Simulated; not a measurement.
# Ge2Eu2Mn2F2, PBE +U: a self-consistent calculation at fixed positions

Program: an electronic-structure code (development build), plane waves with its own PAW datasets. The cell is a known structure type with other elements put in, at an estimated volume. It was generated, and needn't be a real material.

## Input

Lengths are in Å, energies in eV and positions fractional. Keys for the starting density, mixing and convergence are left out.

```yaml
crystal:
  lattice:
    - [4.150103, 0.0, 0.0]
    - [0.0, 4.150103, 0.0]
    - [0.0, 0.0, 9.081242]
  atoms:
    - { symbol: Ge, position: [0.0, 0.5, 0.31903] }
    - { symbol: Ge, position: [0.5, 0.0, 0.68097] }
    - { symbol: Eu, position: [0.5, 0.0, 0.13954], spin: 7.0 }
    - { symbol: Eu, position: [0.0, 0.5, 0.86046], spin: 7.0 }
    - { symbol: Mn, position: [0.0, 0.0, 0.5], spin: 4.5 }
    - { symbol: Mn, position: [0.5, 0.5, 0.5], spin: 4.5 }
    - { symbol: F, position: [0.5, 0.5, 0.0] }
    - { symbol: F, position: [0.0, 0.0, 0.0] }
kpoints:
  mp_grid: { grid: [4, 4, 2], shift: [0.5, 0.5, 0.5] }
magnetization:
  spin_polarized: true
scf:
  occupations: { method: fermi_dirac, width: 0.1343 }
hamiltonian:
  pseudopotentials: { kind: paw }
  xc: pbe
  hubbard:
    projectors: all-electron-ortho-atomic
    sites:
      - { species: Eu, l: f, u_eff: 6.97 }
      - { species: Mn, l: d, u_eff: 4.49 }
    double_counting: amf
basis:
  ecutwfc: 420
```

## Result

- Free energy: -35560.8807 eV per cell, -4445.1101 eV per atom (its zero depends on the PAW datasets)
- Energy extrapolated to zero smearing: -35560.8009 eV per cell
- Valence electrons: 106
- k-points at the start of the run: 16 (the crystal's symmetry wasn't imposed)
- Spin: collinear
- Total spin moment of the cell: about 1.0 μB

Electrons near each atom are the smooth valence density's integral over a sphere (radii in Å: Ge 1.40, Eu 1.40, Mn 1.40, F 0.96). The spheres may overlap, only waves up to 11 Å⁻¹ are summed, and the values aren't ionic charges. The spin moments are the program's own, from other spheres that don't overlap.

| Atom | Electrons | Spin moment, μB |
|---|---|---|
| Ge 1 | 13.00 | 0.09 |
| Ge 2 | 13.00 | 0.09 |
| Eu 3 | 14.85 | 0.93 |
| Eu 4 | 14.85 | 0.93 |
| Mn 5 | 14.15 | -0.62 |
| Mn 6 | 14.15 | -0.62 |
| F 7 | 6.74 | 0.00 |
| F 8 | 6.74 | 0.00 |

Long-wave Fourier components of the smooth valence density, as its integral over the cell times exp(-iG·r), in electrons:

| h k l | d, Å | Re | Im |
|---|---|---|---|
| 0 0 1 | 9.081 | -6.08 | 0.00 |
| 0 0 2 | 4.541 | 17.7 | 0.00 |
| 0 1 1 | 3.775 | 0.00 | 1.99 |
| 0 1 -1 | 3.775 | 0.00 | -1.99 |
| 1 0 1 | 3.775 | 0.00 | -1.99 |
| 1 0 -1 | 3.775 | 0.00 | 1.99 |
| 0 1 2 | 3.063 | 0.00 | -34.6 |
| 0 1 -2 | 3.063 | 0.00 | 34.6 |
| 1 0 2 | 3.063 | 0.00 | 34.6 |
| 1 0 -2 | 3.063 | 0.00 | -34.6 |
| 0 0 3 | 3.027 | -8.18 | 0.00 |
| 1 1 0 | 2.935 | -7.14 | 0.00 |
| 1 -1 0 | 2.935 | -7.14 | 0.00 |
| 1 1 1 | 2.792 | -13.1 | 0.00 |

A later search on this cell and these settings reached a lower state, so the state above isn't the ground state.
